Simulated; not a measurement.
# Sb3Ti2Zn, PBE: a self-consistent calculation at fixed positions

Program: an electronic-structure code (development build), plane waves with its own PAW datasets. The cell is a known structure type with other elements put in, then strained and with its atoms displaced. It was generated, and needn't be a real material.

## Input

Lengths are in Å, energies in eV and positions fractional. Keys for the starting density, mixing and convergence are left out.

```yaml
crystal:
  lattice:
    - [4.025245, -0.026701, -0.033919]
    - [-0.026701, 4.000382, 0.038721]
    - [-0.074727, 0.085307, 8.516141]
  atoms:
    - { symbol: Sb, position: [0.000264, 0.482387, 0.385041] }
    - { symbol: Sb, position: [0.499983, 0.012215, 0.619147] }
    - { symbol: Ti, position: [0.987813, 0.493749, 0.734495] }
    - { symbol: Ti, position: [0.513504, 0.002391, 0.267706] }
    - { symbol: Sb, position: [0.489835, 0.498476, 0.999337] }
    - { symbol: Zn, position: [0.983671, 0.989591, 0.004171] }
kpoints:
  mp_grid: { grid: [5, 5, 2], shift: [0.5, 0.5, 0.0] }
magnetization:
  spin_polarized: false
scf:
  occupations: { method: fermi_dirac }
  lower_state_search: "off"
hamiltonian:
  pseudopotentials: { kind: paw }
  xc: pbe
basis:
  ecutwfc: 420
```

## Result

- Free energy: -27773.4423 eV per cell, -4628.9071 eV per atom (its zero depends on the PAW datasets)
- Energy extrapolated to zero smearing: -27773.3535 eV per cell
- Valence electrons: 81
- k-points at the start of the run: 26
- Spin: not polarised

Electrons near each atom are the smooth valence density's integral over a sphere (radii in Å: Sb 1.40, Ti 1.40, Zn 1.40). The spheres may overlap, only waves up to 11 Å⁻¹ are summed, and the values aren't ionic charges.

| Atom | Electrons |
|---|---|
| Sb 1 | 13.08 |
| Sb 2 | 13.08 |
| Ti 3 | 10.64 |
| Ti 4 | 10.63 |
| Sb 5 | 13.12 |
| Zn 6 | 11.18 |

Long-wave Fourier components of the smooth valence density, as its integral over the cell times exp(-iG·r), in electrons:

| h k l | d, Å | Re | Im |
|---|---|---|---|
| 0 0 1 | 8.514 | 2.34 | 0.05 |
| 0 0 2 | 4.257 | 5.53 | -0.24 |
| 1 0 0 | 4.024 | -1.26 | 1.71 |
| 0 1 0 | 3.999 | -1.21 | -2.00 |
| 1 0 -1 | 3.663 | -1.18 | -2.27 |
| 0 1 1 | 3.647 | -0.96 | -1.13 |
| 1 0 1 | 3.615 | -0.97 | 2.58 |
| 0 1 -1 | 3.593 | -0.92 | 5.04 |
| 1 0 -2 | 2.950 | -0.08 | -14.8 |
| 0 1 2 | 2.944 | -0.56 | -14.1 |
| 1 0 2 | 2.900 | 0.05 | 12.9 |
| 0 1 -2 | 2.887 | -1.07 | 15.3 |
| 1 -1 0 | 2.856 | -14.1 | 1.29 |
| 0 0 3 | 2.838 | 30.9 | -1.02 |

This state isn't known to be the ground state.
